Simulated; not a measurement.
# SO4Zn, a composed functional: a self-consistent calculation at fixed positions

Program: an electronic-structure code (development build), plane waves with its own PAW datasets. The cell is a known structure type with other elements put in, at an estimated volume, with no exact symmetry. It was generated, and needn't be a real material.

## Input

Lengths are in Å, energies in eV and positions fractional. Keys for the starting density, mixing and convergence are left out.

```yaml
crystal:
  lattice:
    - [0.0708329, 3.62441349, 3.71162435]
    - [3.64925545, -0.03412852, 3.81658476]
    - [3.58800967, 3.66812913, 0.02711726]
  atoms:
    - { symbol: S, position: [0.970869, 0.034862, 0.983957] }
    - { symbol: O, position: [0.876772, 0.852208, 0.909996] }
    - { symbol: O, position: [0.882914, 0.892188, 0.336571] }
    - { symbol: O, position: [0.375601, 0.857745, 0.870482] }
    - { symbol: O, position: [0.884182, 0.343099, 0.877181] }
    - { symbol: Zn, position: [0.747743, 0.751851, 0.750432] }
kpoints:
  mp_grid: { grid: [4, 4, 4], shift: [0.5, 0.5, 0.0] }
magnetization:
  spin_polarized: false
scf:
  occupations: { method: fermi_dirac }
  lower_state_search: "off"
hamiltonian:
  pseudopotentials: { kind: paw }
  xc:
    exchange: { pbe: { weight: 1.0, kappa: 0.709, mu: 0.2215 } }
    correlation: lda
basis:
  ecutwfc: 420
```

## Result

- Free energy: -6562.8553 eV per cell, -1093.8092 eV per atom (its zero depends on the PAW datasets)
- Energy extrapolated to zero smearing: -6562.8553 eV per cell
- Valence electrons: 42
- k-points at the start of the run: 32
- Spin: not polarised

Electrons near each atom are the smooth valence density's integral over a sphere (radii in Å: S 1.32, O 0.95, Zn 1.40). The spheres may overlap, only waves up to 11 Å⁻¹ are summed, and the values aren't ionic charges.

| Atom | Electrons |
|---|---|
| S 1 | 9.77 |
| O 2 | 6.05 |
| O 3 | 6.05 |
| O 4 | 6.01 |
| O 5 | 6.25 |
| Zn 6 | 14.51 |

Long-wave Fourier components of the smooth valence density, as its integral over the cell times exp(-iG·r), in electrons:

| h k l | d, Å | Re | Im |
|---|---|---|---|
| 0 1 0 | 4.306 | 11.3 | 16.4 |
| 1 1 1 | 4.255 | 12.5 | -15.2 |
| 0 0 1 | 4.212 | 12.5 | 15.7 |
| 1 0 0 | 4.147 | 10.9 | 17.0 |
| 1 1 0 | 3.748 | -4.81 | -0.13 |
| 1 0 1 | 3.663 | -3.71 | 0.51 |
| 0 1 1 | 3.582 | -4.94 | -0.03 |
| 0 1 -1 | 2.648 | 9.46 | 1.69 |
| 1 2 1 | 2.637 | 9.51 | -1.11 |
| 2 1 1 | 2.592 | 9.32 | 0.83 |
| 1 1 2 | 2.565 | 9.57 | 1.29 |
| 1 -1 0 | 2.557 | 9.15 | 2.01 |
| 1 0 -1 | 2.544 | 9.25 | 2.21 |
| 1 2 0 | 2.282 | -4.13 | -2.94 |

This state isn't known to be the ground state.
